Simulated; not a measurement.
# Ta2Cu2N4, a composed functional: a self-consistent calculation at fixed positions

Program: an electronic-structure code (development build), plane waves with its own PAW datasets. The cell is strained, with displaced atoms. It was generated, and needn't be a real material.

## Input

Lengths are in Å, energies in eV and positions fractional. Keys for the starting density, mixing and convergence are left out.

```yaml
crystal:
  lattice:
    - [4.756529, 2.826121, -0.074325]
    - [-1.524748, 2.72088, 0.048759]
    - [1.47144, 0.980543, 5.811946]
  atoms:
    - { symbol: Ta, position: [0.047746, 0.518428, 0.479876] }
    - { symbol: Ta, position: [0.45216, 0.997788, 0.513072] }
    - { symbol: Cu, position: [0.999682, 0.935663, 0.966877] }
    - { symbol: Cu, position: [0.498384, 0.504224, 0.986405] }
    - { symbol: "N", position: [0.38603, 0.535401, 0.347753] }
    - { symbol: "N", position: [0.898835, 0.029947, 0.329543] }
    - { symbol: "N", position: [0.102873, 0.012271, 0.629402] }
    - { symbol: "N", position: [0.602175, 0.545798, 0.639187] }
kpoints:
  mp_grid: { grid: [2, 4, 2], shift: [0, 0, 0] }
magnetization:
  spin_polarized: false
scf:
  occupations: { method: fermi_dirac }
hamiltonian:
  pseudopotentials: { kind: paw }
  xc:
    exchange: pbe
    correlation: pbe
    exx: [{ coeff: 0.333, omega: 0.666 }, { coeff: 0.073 }]
basis:
  ecutwfc: 420
```

## Result

The hybrid ran on the mesh above. Its free energy and density were then corrected to a 4×6×3 mesh, by adding the change that a PBE run showed between the two meshes.

- Free energy: -34646.9466 eV per cell, -4330.8683 eV per atom (its zero depends on the PAW datasets)
- Valence electrons: 84
- k-points at the start of the run: 12
- Spin: not polarised

Electrons near each atom are the smooth valence density's integral over a sphere (radii in Å: Ta 1.40, Cu 1.40, N 1.02). The spheres may overlap, only waves up to 11 Å⁻¹ are summed, and the values aren't ionic charges.

| Atom | Electrons |
|---|---|
| Ta 1 | 12.56 |
| Ta 2 | 12.46 |
| Cu 3 | 18.44 |
| Cu 4 | 18.39 |
| N 5 | 5.47 |
| N 6 | 4.93 |
| N 7 | 5.56 |
| N 8 | 5.09 |

Long-wave Fourier components of the smooth valence density, as its integral over the cell times exp(-iG·r), in electrons:

| h k l | d, Å | Re | Im |
|---|---|---|---|
| 0 0 1 | 5.833 | 2.83 | 3.67 |
| 1 0 0 | 5.315 | 0.25 | -6.29 |
| 1 0 1 | 4.617 | -0.44 | 5.36 |
| 1 0 -1 | 3.478 | 0.05 | 5.07 |
| 0 1 0 | 3.117 | -0.98 | 8.00 |
| 1 0 2 | 2.921 | -0.86 | 1.21 |
| 0 0 2 | 2.917 | 36.0 | 8.16 |
| 0 1 1 | 2.786 | -2.94 | 7.00 |
| 2 0 1 | 2.719 | 25.5 | 5.17 |
| 0 1 -1 | 2.713 | 0.22 | 1.92 |
| 1 1 0 | 2.707 | 26.2 | 3.95 |
| 1 -1 0 | 2.671 | 25.3 | -3.33 |
| 2 0 0 | 2.657 | 39.7 | 0.38 |
| 1 1 1 | 2.631 | 35.5 | 8.52 |

This state isn't known to be the ground state.
